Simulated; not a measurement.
# W2Fe2O8, PBE +U: a self-consistent calculation at fixed positions

Program: an electronic-structure code (development build), plane waves with its own PAW datasets. The cell matches entry 1567215 of the Crystallography Open Database, at 1.045 times its volume per atom.

## Input

Lengths are in Å, energies in eV and positions fractional. Keys for the starting density, mixing and convergence are left out.

```yaml
crystal:
  lattice:
    - [4.80505516, 0.0, 0.0]
    - [0.0, 5.82604173, 0.0]
    - [-0.00708293, 0.0, 5.06559117]
  atoms:
    - { symbol: W, position: [0.0, 0.16416, 0.25] }
    - { symbol: W, position: [0.0, 0.83584, 0.75] }
    - { symbol: Fe, position: [0.5, 0.32319, 0.75] }
    - { symbol: Fe, position: [0.5, 0.67681, 0.25] }
    - { symbol: O, position: [0.2167, 0.39683, 0.5833] }
    - { symbol: O, position: [0.7833, 0.39683, 0.9167] }
    - { symbol: O, position: [0.7833, 0.60317, 0.4167] }
    - { symbol: O, position: [0.2167, 0.60317, 0.0833] }
    - { symbol: O, position: [0.2583, 0.22504, 0.09] }
    - { symbol: O, position: [0.7417, 0.22504, 0.41] }
    - { symbol: O, position: [0.7417, 0.77496, 0.91] }
    - { symbol: O, position: [0.2583, 0.77496, 0.59] }
  symmetry: { detect: false, time_reversal: true }
kpoints:
  mp_grid: { grid: [4, 3, 4], shift: [0.5, 0.5, 0.0] }
magnetization:
  spin_polarized: true
scf:
  occupations: { method: fermi_dirac }
  lower_state_search: "off"
hamiltonian:
  pseudopotentials: { kind: paw }
  xc: pbe
  hubbard:
    projectors: all-electron-ortho-atomic
    sites:
      - { species: Fe, l: d, u_eff: 3.35 }
      - { species: W, l: d, u_eff: 2.19 }
basis:
  ecutwfc: 420
```

## Result

- Free energy: -34236.3817 eV per cell, -2853.0318 eV per atom (its zero depends on the PAW datasets)
- Energy extrapolated to zero smearing: -34236.3267 eV per cell
- Valence electrons: 108
- k-points at the start of the run: 24
- Spin: collinear
- Total spin moment of the cell: about 4.5 μB

Electrons near each atom are the smooth valence density's integral over a sphere (radii in Å: W 1.40, Fe 1.40, O 0.95). The spheres may overlap, only waves up to 11 Å⁻¹ are summed, and the values aren't ionic charges. The spin moments are the program's own, from other spheres that don't overlap.

| Atom | Electrons | Spin moment, μB |
|---|---|---|
| W 1 | 15.07 | -0.07 |
| W 2 | 15.07 | -0.07 |
| Fe 3 | 16.98 | 2.20 |
| Fe 4 | 16.98 | 2.20 |
| O 5 | 5.67 | -0.02 |
| O 6 | 5.67 | -0.02 |
| O 7 | 5.67 | -0.02 |
| O 8 | 5.67 | -0.02 |
| O 9 | 6.18 | -0.01 |
| O 10 | 6.18 | -0.01 |
| O 11 | 6.18 | -0.01 |
| O 12 | 6.18 | -0.01 |

Long-wave Fourier components of the smooth valence density, as the integral over the cell of the density times exp(-iG·r), in electrons:

| h k l | d, Å | Re | Im |
|---|---|---|---|
| 0 1 0 | 5.826 | -15.4 | 0.00 |
| 1 0 0 | 4.805 | -3.07 | 0.00 |
| 0 1 1 | 3.823 | 2.70 | 0.00 |
| 0 1 -1 | 3.823 | -2.70 | 0.00 |
| 1 1 0 | 3.707 | 16.6 | 0.00 |
| 1 -1 0 | 3.707 | 16.6 | 0.00 |
| 1 1 -1 | 2.993 | 25.1 | 0.00 |
| 1 -1 -1 | 2.993 | -25.1 | 0.00 |
| 1 1 1 | 2.990 | -36.5 | 0.00 |
| 1 -1 1 | 2.990 | 36.5 | 0.00 |
| 0 2 0 | 2.913 | -32.0 | 0.00 |
| 0 0 2 | 2.533 | -17.6 | 0.00 |
| 0 2 1 | 2.525 | -36.8 | 0.00 |
| 0 2 -1 | 2.525 | 36.7 | 0.00 |

This state isn't known to be the ground state.
